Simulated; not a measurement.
# K2IrCl6, a composed functional: a self-consistent calculation at fixed positions

Program: an electronic-structure code (development build), plane waves with its own PAW datasets. The cell is a known structure type with other elements put in, then strained and with its atoms displaced. It was generated, and needn't be a real material.

## Input

Lengths are in Å, energies in eV and positions fractional. Keys for the starting density, mixing and convergence are left out.

```yaml
crystal:
  lattice:
    - [-0.124288, 4.891167, 5.132136]
    - [4.801867, 0.062153, 4.945695]
    - [4.726336, 4.629195, 0.137683]
  atoms:
    - { symbol: K, position: [0.247338, 0.239751, 0.239931] }
    - { symbol: K, position: [0.695855, 0.770234, 0.755718] }
    - { symbol: Ir, position: [0.996308, 0.978114, 0.987712] }
    - { symbol: Cl, position: [0.814047, 0.261289, 0.184386] }
    - { symbol: Cl, position: [0.27122, 0.74931, 0.238721] }
    - { symbol: Cl, position: [0.223264, 0.724454, 0.84449] }
    - { symbol: Cl, position: [0.716032, 0.223187, 0.838576] }
    - { symbol: Cl, position: [0.25457, 0.182799, 0.809863] }
    - { symbol: Cl, position: [0.78536, 0.743287, 0.263866] }
kpoints:
  mp_grid: { grid: [3, 3, 4], shift: [0.5, 0.0, 0.5] }
magnetization:
  spin_polarized: false
scf:
  occupations: { method: fermi_dirac, width: 0.0352 }
  lower_state_search: "off"
hamiltonian:
  pseudopotentials: { kind: paw }
  xc: { exchange: r2scan, correlation: pbesol }
basis:
  ecutwfc: 500
```

## Result

- Free energy: -21582.5192 eV per cell, -2398.0577 eV per atom (its zero depends on the PAW datasets)
- Energy extrapolated to zero smearing: -21582.5057 eV per cell
- Valence electrons: 77
- k-points at the start of the run: 18
- Spin: not polarised

Electrons near each atom are the smooth valence density's integral over a sphere (radii in Å: K 1.40, Ir 1.40, Cl 1.28). The spheres may overlap, only waves up to 11 Å⁻¹ are summed, and the values aren't ionic charges.

| Atom | Electrons |
|---|---|
| K 1 | 7.83 |
| K 2 | 7.83 |
| Ir 3 | 16.69 |
| Cl 4 | 6.31 |
| Cl 5 | 6.23 |
| Cl 6 | 6.70 |
| Cl 7 | 6.45 |
| Cl 8 | 6.34 |
| Cl 9 | 6.38 |

Long-wave Fourier components of the smooth valence density, as the integral over the cell of the density times exp(-iG·r), in electrons:

| h k l | d, Å | Re | Im |
|---|---|---|---|
| 1 0 0 | 5.808 | 14.4 | -0.73 |
| 1 1 1 | 5.609 | 17.5 | 2.65 |
| 0 1 0 | 5.521 | 17.1 | 2.36 |
| 0 0 1 | 5.400 | 25.1 | -0.80 |
| 1 1 0 | 4.962 | 9.69 | -0.41 |
| 0 1 1 | 4.823 | 10.8 | 1.96 |
| 1 0 1 | 4.718 | 9.86 | -4.96 |
| 2 1 1 | 3.539 | 13.0 | 7.18 |
| 1 0 -1 | 3.472 | 15.0 | 2.58 |
| 1 2 1 | 3.445 | 13.5 | 5.49 |
| 1 -1 0 | 3.445 | 12.9 | -0.15 |
| 0 1 -1 | 3.311 | 14.3 | -4.78 |
| 1 1 2 | 3.305 | 15.0 | 6.82 |
| 2 1 0 | 3.047 | 10.9 | 1.34 |

This state isn't known to be the ground state.
